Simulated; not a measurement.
# Te3, a composed functional: a self-consistent calculation at fixed positions

Program: an electronic-structure code (development build), plane waves with its own PAW datasets. The cell is strained, with displaced atoms. It was generated, and needn't be a real material.

## Input

Lengths are in Å, energies in eV and positions fractional. Keys for the starting density, mixing and convergence are left out.

```yaml
crystal:
  lattice:
    - [2.131311, 3.917505, 0.033676]
    - [-2.271914, 3.998682, 0.007113]
    - [0.035304, 0.031298, 6.324408]
  atoms:
    - { symbol: Te, position: [0.838778, 0.178268, 0.336455] }
    - { symbol: Te, position: [0.008975, 0.702975, 0.679216] }
    - { symbol: Te, position: [0.293538, 0.965415, 0.011966] }
kpoints:
  mp_grid: { grid: [3, 3, 2], shift: [0, 0, 0] }
magnetization:
  spin_polarized: false
scf:
  occupations: { method: gaussian, width: 0.0174 }
hamiltonian:
  pseudopotentials: { kind: paw }
  xc:
    exchange: pbe
    correlation: pbe
    exx: { coeff: 0.221, omega: 0.101 }
basis:
  ecutwfc: 420
```

## Result

The hybrid ran on the mesh above. Its free energy and density were then corrected to a 5×5×3 mesh, by adding the change that a PBE run showed between the two meshes.

- Free energy: -20951.1023 eV per cell, -6983.7008 eV per atom (its zero depends on the PAW datasets)
- Valence electrons: 48
- k-points at the start of the run: 10
- Spin: not polarised

Electrons near each atom are the smooth valence density's integral over a sphere (radii in Å: Te 1.40). The spheres may overlap, only waves up to 11 Å⁻¹ are summed, and the values aren't ionic charges.

| Atom | Electrons |
|---|---|
| Te 1 | 14.01 |
| Te 2 | 13.93 |
| Te 3 | 13.99 |

Long-wave Fourier components of the smooth valence density, as its integral over the cell times exp(-iG·r), in electrons:

| h k l | d, Å | Re | Im |
|---|---|---|---|
| 0 0 1 | 6.324 | 0.68 | -0.38 |
| 1 1 0 | 3.956 | 7.95 | -1.50 |
| 0 1 0 | 3.907 | 12.6 | 3.03 |
| 1 0 0 | 3.788 | 13.8 | -1.90 |
| 1 1 1 | 3.370 | -15.5 | -24.8 |
| 1 1 -1 | 3.338 | 5.89 | -3.05 |
| 0 1 -1 | 3.332 | 25.3 | 9.93 |
| 0 1 1 | 3.316 | -7.52 | -4.43 |
| 1 0 1 | 3.272 | -2.66 | -9.04 |
| 1 0 -1 | 3.228 | -16.6 | -18.2 |
| 0 0 2 | 3.162 | -1.05 | -0.43 |
| 1 1 2 | 2.483 | 2.62 | -3.84 |
| 0 1 -2 | 2.464 | -4.99 | -3.39 |
| 1 1 -2 | 2.457 | -8.27 | -20.3 |

This state isn't known to be the ground state.
